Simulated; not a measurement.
# Ta4Se8, r2SCAN: a self-consistent calculation at fixed positions

Program: an electronic-structure code (development build), plane waves with its own PAW datasets. The cell is a crystal's, with a point defect. It was generated, and needn't be a real material. It carries a charge of -1 e.

## Input

Lengths are in Å, energies in eV and positions fractional. Keys for the starting density, mixing and convergence are left out.

```yaml
crystal:
  lattice:
    - [5.162312, 2.927256, 0.016333]
    - [-1.766843, 3.007056, 0.030455]
    - [-0.026165, 0.115202, 12.942257]
  atoms:
    - { symbol: Ta, position: [0.994962, 0.039418, 0.244631] }
    - { symbol: Se, position: [0.508781, 0.516685, 0.243706] }
    - { symbol: Ta, position: [0.003287, 0.024607, 0.741221] }
    - { symbol: Ta, position: [0.489151, 0.486985, 0.753466] }
    - { symbol: Se, position: [0.20109, 0.498859, 0.115168] }
    - { symbol: Se, position: [0.670711, 0.024176, 0.105204] }
    - { symbol: Se, position: [0.336493, 0.989985, 0.625023] }
    - { symbol: Se, position: [0.829374, 0.487714, 0.607639] }
    - { symbol: Se, position: [0.14127, 0.5275, 0.383383] }
    - { symbol: Se, position: [0.668721, 0.046477, 0.377976] }
    - { symbol: Se, position: [0.310401, 0.006382, 0.876777] }
    - { symbol: Ta, position: [0.843153, 0.502528, 0.882478] }
kpoints:
  mp_grid: { grid: [3, 5, 2], shift: [0.0, 0.0, 0.5] }
magnetization:
  spin_polarized: false
scf:
  occupations: { method: methfessel_paxton, width: 0.0261 }
  lower_state_search: "off"
hamiltonian:
  pseudopotentials: { kind: paw }
  xc: r2scan
total_charge: -1
basis:
  ecutwfc: 500
```

## Result

- Free energy: -83592.2845 eV per cell, -6966.0237 eV per atom (its zero depends on the PAW datasets)
- Energy extrapolated to zero smearing: -83592.2844 eV per cell
- Valence electrons: 181
- k-points at the start of the run: 15
- Spin: not polarised

Electrons near each atom are the smooth valence density's integral over a sphere (radii in Å: Ta 1.40, Se 1.40). The spheres may overlap, only waves up to 11 Å⁻¹ are summed, and the values aren't ionic charges.

| Atom | Electrons |
|---|---|
| Ta 1 | 11.11 |
| Se 2 | 15.00 |
| Ta 3 | 11.44 |
| Ta 4 | 11.34 |
| Se 5 | 15.15 |
| Se 6 | 15.07 |
| Se 7 | 15.32 |
| Se 8 | 15.11 |
| Se 9 | 15.06 |
| Se 10 | 15.05 |
| Se 11 | 15.29 |
| Ta 12 | 11.19 |

Long-wave Fourier components of the smooth valence density, as the integral over the cell of the density times exp(-iG·r), in electrons:

| h k l | d, Å | Re | Im |
|---|---|---|---|
| 0 0 1 | 12.941 | -1.10 | -4.16 |
| 0 0 2 | 6.470 | -35.3 | -5.45 |
| 1 0 0 | 5.934 | -3.96 | -3.54 |
| 1 0 1 | 5.405 | 1.54 | -1.97 |
| 1 0 -1 | 5.382 | -10.4 | -8.18 |
| 1 0 2 | 4.386 | 7.12 | 7.04 |
| 1 0 -2 | 4.361 | 2.90 | -0.58 |
| 0 0 3 | 4.314 | 2.66 | -1.72 |
| 1 0 3 | 3.498 | 1.50 | 1.66 |
| 0 1 0 | 3.487 | -0.61 | -6.27 |
| 1 0 -3 | 3.480 | 1.84 | 7.23 |
| 0 1 1 | 3.382 | 3.18 | 8.33 |
| 0 1 -1 | 3.352 | 4.50 | -9.48 |
| 0 0 4 | 3.235 | -51.7 | -4.88 |

This state isn't known to be the ground state.
